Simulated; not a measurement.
# V2Cr4O8, PBE +U: a self-consistent calculation at fixed positions

Program: an electronic-structure code (development build), plane waves with its own PAW datasets. The cell is a known structure type with other elements put in, at an estimated volume. It was generated, and needn't be a real material.

## Input

Lengths are in Å, energies in eV and positions fractional. Keys for the starting density, mixing and convergence are left out.

```yaml
crystal:
  lattice:
    - [0.0, 4.15572881, 4.15572881]
    - [4.15572881, 0.0, 4.15572881]
    - [4.15572881, 4.15572881, 0.0]
  atoms:
    - { symbol: V, position: [0.125, 0.125, 0.125] }
    - { symbol: V, position: [0.875, 0.875, 0.875] }
    - { symbol: Cr, position: [0.5, 0.5, 0.5] }
    - { symbol: Cr, position: [0.0, 0.5, 0.5] }
    - { symbol: Cr, position: [0.5, 0.5, 0.0] }
    - { symbol: Cr, position: [0.5, 0.0, 0.5] }
    - { symbol: O, position: [0.2665, 0.2665, 0.2665] }
    - { symbol: O, position: [0.2995, 0.7335, 0.7335] }
    - { symbol: O, position: [0.2665, 0.2665, 0.7005] }
    - { symbol: O, position: [0.7335, 0.2995, 0.7335] }
    - { symbol: O, position: [0.7005, 0.2665, 0.2665] }
    - { symbol: O, position: [0.7335, 0.7335, 0.7335] }
    - { symbol: O, position: [0.2665, 0.7005, 0.2665] }
    - { symbol: O, position: [0.7335, 0.7335, 0.2995] }
kpoints:
  mp_grid: { grid: [4, 4, 4], shift: [0.0, 0.0, 0.0] }
magnetization:
  spin_polarized: true
scf:
  occupations: { method: gaussian, width: 0.0568 }
hamiltonian:
  pseudopotentials: { kind: paw }
  xc: pbe
  hubbard:
    projectors: atomic
    sites:
      - { species: Cr, l: d, u_eff: 3.89 }
      - { species: V, l: d, u_eff: 3.91 }
basis:
  ecutwfc: 420
```

## Result

- Free energy: -23863.5734 eV per cell, -1704.5410 eV per atom (its zero depends on the PAW datasets)
- Energy extrapolated to zero smearing: -23863.5734 eV per cell
- Valence electrons: 130
- k-points at the start of the run: 36 (the crystal's symmetry wasn't imposed)
- Spin: collinear
- Total spin moment of the cell: about 18.0 μB

Electrons near each atom are the smooth valence density's integral over a sphere (radii in Å: V 1.40, Cr 1.40, O 0.95). The spheres may overlap, only waves up to 11 Å⁻¹ are summed, and the values aren't ionic charges. The spin moments are the program's own, from other spheres that don't overlap.

| Atom | Electrons | Spin moment, μB |
|---|---|---|
| V 1 | 12.30 | 2.14 |
| V 2 | 12.30 | 2.14 |
| Cr 3 | 14.49 | 2.51 |
| Cr 4 | 14.48 | 2.51 |
| Cr 5 | 14.49 | 2.50 |
| Cr 6 | 14.49 | 2.50 |
| O 7 | 5.84 | -0.05 |
| O 8 | 5.83 | -0.05 |
| O 9 | 5.83 | -0.05 |
| O 10 | 5.83 | -0.05 |
| O 11 | 5.83 | -0.05 |
| O 12 | 5.84 | -0.05 |
| O 13 | 5.84 | -0.04 |
| O 14 | 5.84 | -0.04 |

Long-wave Fourier components of the smooth valence density, as its integral over the cell times exp(-iG·r), in electrons:

| h k l | d, Å | Re | Im |
|---|---|---|---|
| 0 0 1 | 4.799 | -15.0 | 0.03 |
| 0 1 0 | 4.799 | -15.0 | -0.03 |
| 1 0 0 | 4.799 | -14.9 | 0.00 |
| 1 1 1 | 4.799 | 14.9 | 0.00 |
| 0 1 1 | 4.156 | -0.10 | 0.00 |
| 1 2 1 | 2.938 | -18.0 | 0.06 |
| 2 1 1 | 2.938 | -18.1 | 0.00 |
| 0 1 -1 | 2.938 | 17.9 | -0.12 |
| 1 0 -1 | 2.938 | 18.0 | -0.06 |
| 1 1 2 | 2.938 | -18.0 | -0.06 |
| 1 -1 0 | 2.938 | 18.0 | 0.06 |
| 1 2 2 | 2.506 | -25.1 | 0.00 |
| 2 1 2 | 2.506 | -25.1 | 0.01 |
| 0 1 2 | 2.506 | -25.2 | -0.08 |

This state isn't known to be the ground state.
